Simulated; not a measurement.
# Sb3S3As, PBE: a self-consistent calculation at fixed positions

Program: an electronic-structure code (development build), plane waves with its own PAW datasets. The cell is a slab in vacuum. It was generated, and needn't be a real material.

## Input

Lengths are in Å, energies in eV and positions fractional. Keys for the starting density, mixing and convergence are left out.

```yaml
crystal:
  lattice:
    - [5.785558, 0.0, 0.0]
    - [-0.928358, 5.641472, 0.0]
    - [0.0, 0.0, 20.33991208]
  atoms:
    - { symbol: Sb, position: [0.132493, 0.13405, 0.41789758] }
    - { symbol: Sb, position: [0.282224, 0.906143, 0.58047329] }
    - { symbol: Sb, position: [0.918148, 0.29079, 0.58210242] }
    - { symbol: S, position: [0.410158, 0.41591, 0.53948414] }
    - { symbol: S, position: [0.920379, 0.560626, 0.43716232] }
    - { symbol: S, position: [0.5648, 0.939104, 0.43851328] }
    - { symbol: As, position: [0.607449, 0.606251, 0.45884747] }
kpoints:
  mp_grid: { grid: [3, 3, 1], shift: [0.0, 0.5, 0.0] }
magnetization:
  spin_polarized: false
scf:
  occupations: { method: gaussian, width: 0.0898 }
  lower_state_search: "off"
hamiltonian:
  pseudopotentials: { kind: paw }
  xc: pbe
efield:
  axis: 3
  dipole_correction: true
  amplitude: 0.281
basis:
  ecutwfc: 420
```

## Result

- Free energy: -27009.7925 eV per cell, -3858.5418 eV per atom (its zero depends on the PAW datasets)
- Energy extrapolated to zero smearing: -27009.7631 eV per cell
- Valence electrons: 78
- k-points at the start of the run: 5
- Spin: not polarised

Electrons near each atom are the smooth valence density's integral over a sphere (radii in Å: Sb 1.40, S 1.32, As 1.40). The spheres may overlap, only waves up to 11 Å⁻¹ are summed, and the values aren't ionic charges.

| Atom | Electrons |
|---|---|
| Sb 1 | 12.75 |
| Sb 2 | 12.77 |
| Sb 3 | 12.78 |
| S 4 | 5.27 |
| S 5 | 5.60 |
| S 6 | 5.45 |
| As 7 | 14.99 |

Long-wave Fourier components of the smooth valence density, as its integral over the cell times exp(-iG·r), in electrons:

| h k l | d, Å | Re | Im |
|---|---|---|---|
| 0 0 1 | 20.340 | -69.6 | 0.26 |
| 0 0 2 | 10.170 | 47.3 | 0.36 |
| 0 0 3 | 6.780 | -18.8 | -2.26 |
| 1 0 0 | 5.709 | 2.41 | -5.52 |
| 0 1 0 | 5.641 | 1.18 | -5.17 |
| 1 0 1 | 5.496 | 1.95 | 5.71 |
| 1 0 -1 | 5.496 | -3.28 | 2.38 |
| 0 1 1 | 5.436 | 2.27 | 4.70 |
| 0 1 -1 | 5.436 | -1.69 | 2.66 |
| 0 0 4 | 5.085 | -7.60 | 5.18 |
| 1 0 2 | 4.978 | -8.85 | -3.41 |
| 1 0 -2 | 4.978 | 1.30 | 2.94 |
| 0 1 2 | 4.933 | -7.96 | -1.98 |
| 0 1 -2 | 4.933 | -0.17 | 2.29 |

This state isn't known to be the ground state.
